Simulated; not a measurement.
# Bi2I6, r2SCAN: a self-consistent calculation at fixed positions

Program: an electronic-structure code (development build), plane waves with its own PAW datasets. The cell is a slab in vacuum. It was generated, and needn't be a real material.

## Input

Lengths are in Å, energies in eV and positions fractional. Keys for the starting density, mixing and convergence are left out.

```yaml
crystal:
  lattice:
    - [7.969581, 0.0, 0.0]
    - [-3.429073, 6.578257, 0.0]
    - [0.0, 0.0, 15.634815]
  atoms:
    - { symbol: Bi, position: [0.336369, 0.355005, 0.182004] }
    - { symbol: Bi, position: [0.453955, 0.885281, 0.065912] }
    - { symbol: I, position: [0.093226, 0.56168, 0.167105] }
    - { symbol: I, position: [0.997533, 0.953931, 0.28606] }
    - { symbol: I, position: [0.206389, 0.142198, 0.019762] }
    - { symbol: I, position: [0.725431, 0.69393, 0.108402] }
    - { symbol: I, position: [0.468214, 0.567446, 0.344041] }
    - { symbol: I, position: [0.588613, 0.073068, 0.211962] }
kpoints:
  mp_grid: { grid: [3, 3, 1], shift: [0.0, 0.5, 0.0] }
magnetization:
  spin_polarized: false
scf:
  occupations: { method: fermi_dirac }
  lower_state_search: "off"
hamiltonian:
  pseudopotentials: { kind: paw }
  xc: r2scan
basis:
  ecutwfc: 500
```

## Result

- Free energy: -69991.3872 eV per cell, -8748.9234 eV per atom (its zero depends on the PAW datasets)
- Energy extrapolated to zero smearing: -69991.3559 eV per cell
- Valence electrons: 132
- k-points at the start of the run: 5
- Spin: not polarised

Electrons near each atom are the smooth valence density's integral over a sphere (radii in Å: Bi 1.40, I 1.40). The spheres may overlap, only waves up to 11 Å⁻¹ are summed, and the values aren't ionic charges.

| Atom | Electrons |
|---|---|
| Bi 1 | 12.61 |
| Bi 2 | 12.65 |
| I 3 | 15.02 |
| I 4 | 15.03 |
| I 5 | 15.10 |
| I 6 | 15.05 |
| I 7 | 15.08 |
| I 8 | 15.10 |

Long-wave Fourier components of the smooth valence density, as its integral over the cell times exp(-iG·r), in electrons:

| h k l | d, Å | Re | Im |
|---|---|---|---|
| 0 0 1 | 15.635 | 47.7 | -92.1 |
| 0 0 2 | 7.817 | -23.0 | -38.0 |
| 1 0 0 | 7.067 | -17.0 | -17.6 |
| 0 1 0 | 6.578 | 6.22 | 10.2 |
| 1 -1 0 | 6.559 | 27.1 | 6.93 |
| 1 0 1 | 6.440 | -8.98 | -0.36 |
| 1 0 -1 | 6.440 | 2.11 | -21.9 |
| 0 1 1 | 6.063 | 20.6 | 1.11 |
| 0 1 -1 | 6.063 | 1.75 | -1.95 |
| 1 -1 1 | 6.048 | 7.19 | -19.5 |
| 1 -1 -1 | 6.048 | -8.90 | 9.73 |
| 1 0 2 | 5.242 | -3.47 | -4.94 |
| 1 0 -2 | 5.242 | -2.67 | -10.4 |
| 0 0 3 | 5.212 | -1.16 | -6.61 |

This state isn't known to be the ground state.
